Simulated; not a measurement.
# Li4Ni4Si4, r2SCAN: a self-consistent calculation at fixed positions

Program: an electronic-structure code (development build), plane waves with its own PAW datasets. The cell is a known structure type with other elements put in, then strained and with its atoms displaced. It was generated, and needn't be a real material.

## Input

Lengths are in Å, energies in eV and positions fractional. Keys for the starting density, mixing and convergence are left out.

```yaml
crystal:
  lattice:
    - [0.000402, 4.936815, 3.290791]
    - [0.016855, -4.902192, 3.238969]
    - [5.616103, -0.026717, -3.250114]
  atoms:
    - { symbol: Li, position: [0.500671, 0.498649, 0.0044] }
    - { symbol: Li, position: [0.008293, 0.495955, 0.504942] }
    - { symbol: Li, position: [0.999526, 0.49913, 0.99538] }
    - { symbol: Li, position: [0.008687, 0.008129, 0.505495] }
    - { symbol: Ni, position: [0.512783, 0.259844, 0.520444] }
    - { symbol: Ni, position: [0.254256, 0.002946, 0.988886] }
    - { symbol: Ni, position: [0.487446, 0.734836, 0.489321] }
    - { symbol: Ni, position: [0.758805, 0.005568, 0.019148] }
    - { symbol: Si, position: [0.191009, 0.301808, 0.243168] }
    - { symbol: Si, position: [0.545716, 0.94554, 0.242894] }
    - { symbol: Si, position: [0.79387, 0.700732, 0.752416] }
    - { symbol: Si, position: [0.453065, 0.041796, 0.747842] }
kpoints:
  mp_grid: { grid: [4, 4, 3], shift: [0.0, 0.0, 0.0] }
magnetization:
  spin_polarized: false
scf:
  occupations: { method: fermi_dirac }
  lower_state_search: "off"
hamiltonian:
  pseudopotentials: { kind: paw }
  xc: r2scan
basis:
  ecutwfc: 500
```

## Result

- Free energy: -26761.0704 eV per cell, -2230.0892 eV per atom (its zero depends on the PAW datasets)
- Energy extrapolated to zero smearing: -26760.9925 eV per cell
- Valence electrons: 100
- k-points at the start of the run: 26
- Spin: not polarised

Electrons near each atom are the smooth valence density's integral over a sphere (radii in Å: Li 1.40, Ni 1.38, Si 1.40). The spheres may overlap, only waves up to 11 Å⁻¹ are summed, and the values aren't ionic charges.

| Atom | Electrons |
|---|---|
| Li 1 | 2.77 |
| Li 2 | 2.74 |
| Li 3 | 2.76 |
| Li 4 | 2.70 |
| Ni 5 | 17.98 |
| Ni 6 | 18.02 |
| Ni 7 | 18.07 |
| Ni 8 | 18.12 |
| Si 9 | 3.69 |
| Si 10 | 3.66 |
| Si 11 | 3.67 |
| Si 12 | 3.73 |

Long-wave Fourier components of the smooth valence density, as its integral over the cell times exp(-iG·r), in electrons:

| h k l | d, Å | Re | Im |
|---|---|---|---|
| 0 0 1 | 5.625 | 0.28 | 0.34 |
| 1 0 0 | 4.922 | -30.2 | -0.17 |
| 1 -1 0 | 4.919 | 0.02 | 0.52 |
| 1 0 -1 | 4.912 | 28.2 | 1.20 |
| 0 1 0 | 4.890 | 28.2 | -0.91 |
| 0 1 -1 | 4.867 | 30.0 | -0.06 |
| 1 -1 -1 | 3.709 | -9.70 | -0.07 |
| 1 -1 1 | 3.697 | 10.2 | -0.41 |
| 1 1 -1 | 3.265 | -3.86 | 0.25 |
| 1 0 1 | 3.096 | 25.0 | -0.76 |
| 0 1 1 | 3.092 | 27.1 | -1.35 |
| 1 0 -2 | 3.089 | -27.0 | -2.04 |
| 0 1 -2 | 3.074 | 25.3 | 0.79 |
| 2 -1 -1 | 2.848 | -27.3 | 0.73 |

This state isn't known to be the ground state.
